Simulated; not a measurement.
# Pd2Cs2Se2, PBE0: a self-consistent calculation at fixed positions

Program: an electronic-structure code (development build), plane waves with its own PAW datasets. The cell is a known structure type with other elements put in, then strained and with its atoms displaced. It was generated, and needn't be a real material.

## Input

Lengths are in Å, energies in eV and positions fractional. Keys for the starting density, mixing and convergence are left out.

```yaml
crystal:
  lattice:
    - [3.347226, 4.129968, 0.104147]
    - [3.351515, -4.133459, -0.047509]
    - [-0.056321, -0.122752, -6.764249]
  atoms:
    - { symbol: Pd, position: [0.008822, 0.030165, 0.972113], spin: 1.0 }
    - { symbol: Pd, position: [0.951143, 0.030779, 0.499912], spin: 1.0 }
    - { symbol: Cs, position: [0.333356, 0.665636, 0.714246], spin: 0.0 }
    - { symbol: Cs, position: [0.612368, 0.355471, 0.233831], spin: 0.0 }
    - { symbol: Se, position: [0.792555, 0.206925, 0.74975], spin: 0.0 }
    - { symbol: Se, position: [0.187278, 0.778219, 0.272343], spin: 0.0 }
kpoints:
  mp_grid: { grid: [4, 4, 3], shift: [0, 0, 0] }
magnetization:
  spin_polarized: true
scf:
  occupations: { method: fermi_dirac }
hamiltonian:
  pseudopotentials: { kind: paw }
  xc: pbe0
basis:
  ecutwfc: 420
```

## Result

- Free energy: -36242.2479 eV per cell, -6040.3747 eV per atom (its zero depends on the PAW datasets)
- Energy extrapolated to zero smearing: -36242.2475 eV per cell
- Valence electrons: 86
- k-points at the start of the run: 26
- Spin: collinear
- Total spin moment of the cell: about 2.0 μB

Electrons near each atom are the smooth valence density's integral over a sphere (radii in Å: Pd 1.40, Cs 1.40, Se 1.40). The spheres may overlap, only waves up to 11 Å⁻¹ are summed, and the values aren't ionic charges. The spin moments are the program's own, from other spheres that don't overlap.

| Atom | Electrons | Spin moment, μB |
|---|---|---|
| Pd 1 | 17.36 | 0.46 |
| Pd 2 | 17.34 | 0.47 |
| Cs 3 | 6.72 | 0.02 |
| Cs 4 | 6.71 | 0.02 |
| Se 5 | 15.48 | 0.25 |
| Se 6 | 15.05 | 0.10 |

Long-wave Fourier components of the smooth valence density, as its integral over the cell times exp(-iG·r), in electrons:

| h k l | d, Å | Re | Im |
|---|---|---|---|
| 0 0 1 | 6.760 | -3.20 | 2.76 |
| 0 1 0 | 5.206 | 29.8 | -5.01 |
| 1 0 0 | 5.199 | 31.7 | 2.96 |
| 1 0 -1 | 4.195 | 16.8 | -4.44 |
| 0 1 1 | 4.145 | 17.3 | 1.23 |
| 1 -1 0 | 4.130 | 1.85 | 7.66 |
| 0 1 -1 | 4.105 | -17.9 | -7.19 |
| 1 0 1 | 4.051 | -17.0 | 0.12 |
| 1 -1 -1 | 3.583 | 23.6 | -5.25 |
| 1 -1 1 | 3.468 | -16.7 | -4.32 |
| 0 0 2 | 3.380 | -5.36 | 5.26 |
| 1 1 0 | 3.349 | 54.9 | 1.67 |
| 1 1 -1 | 3.021 | -5.68 | -6.82 |
| 1 1 1 | 2.981 | 1.03 | -1.92 |

This state isn't known to be the ground state.
